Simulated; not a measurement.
# Tl3AsS3, PBE: a self-consistent calculation at fixed positions

Program: an electronic-structure code (development build), plane waves with its own PAW datasets. The cell matches entry 9011432 of the Crystallography Open Database, at 0.993 times its volume per atom.

## Input

Lengths are in Å, energies in eV and positions fractional. Keys for the starting density, mixing and convergence are left out.

```yaml
crystal:
  lattice:
    - [5.982749, 0.0, 0.0]
    - [-1.636015, 5.754711, 0.0]
    - [-1.636015, -2.165949, 5.331547]
  atoms:
    - { symbol: Tl, position: [0.9957, 0.9957, 0.6088] }
    - { symbol: Tl, position: [0.6088, 0.9957, 0.9957] }
    - { symbol: Tl, position: [0.9957, 0.6088, 0.9957] }
    - { symbol: As, position: [0.4458, 0.4458, 0.4458] }
    - { symbol: S, position: [0.431, 0.431, 0.067] }
    - { symbol: S, position: [0.067, 0.431, 0.431] }
    - { symbol: S, position: [0.431, 0.067, 0.431] }
kpoints:
  mp_grid: { grid: [4, 4, 4], shift: [0.0, 0.0, 0.0] }
magnetization:
  spin_polarized: false
scf:
  occupations: { method: fermi_dirac }
  lower_state_search: "off"
hamiltonian:
  pseudopotentials: { kind: paw }
  xc: pbe
basis:
  ecutwfc: 420
```

## Result

- Free energy: -41896.8407 eV per cell, -5985.2630 eV per atom (its zero depends on the PAW datasets)
- Energy extrapolated to zero smearing: -41896.8401 eV per cell
- Valence electrons: 72
- k-points at the start of the run: 13
- Spin: not polarised

Electrons near each atom are the smooth valence density's integral over a sphere (radii in Å: Tl 1.40, As 1.40, S 1.32). The spheres may overlap, only waves up to 11 Å⁻¹ are summed, and the values aren't ionic charges.

| Atom | Electrons |
|---|---|
| Tl 1 | 11.17 |
| Tl 2 | 11.17 |
| Tl 3 | 11.17 |
| As 4 | 14.30 |
| S 5 | 5.32 |
| S 6 | 5.32 |
| S 7 | 5.32 |

Long-wave Fourier components of the smooth valence density, as its integral over the cell times exp(-iG·r), in electrons:

| h k l | d, Å | Re | Im |
|---|---|---|---|
| 0 1 0 | 5.332 | -3.74 | -3.02 |
| 1 0 0 | 5.332 | -3.74 | -3.02 |
| 0 0 1 | 5.332 | -3.74 | -3.02 |
| 1 0 -1 | 4.774 | 6.01 | 0.00 |
| 1 -1 0 | 4.774 | 6.01 | 0.00 |
| 0 1 -1 | 4.774 | 6.01 | 0.00 |
| 1 1 -1 | 3.557 | -21.8 | 1.63 |
| 1 -1 1 | 3.557 | -21.8 | 1.63 |
| 1 -1 -1 | 3.557 | -21.8 | -1.63 |
| 1 1 0 | 3.213 | -0.35 | 18.1 |
| 0 1 1 | 3.213 | -0.35 | 18.1 |
| 1 0 1 | 3.213 | -0.35 | 18.1 |
| 0 2 -1 | 2.852 | -8.48 | -10.2 |
| 1 -2 0 | 2.852 | -8.48 | 10.2 |

This state isn't known to be the ground state.
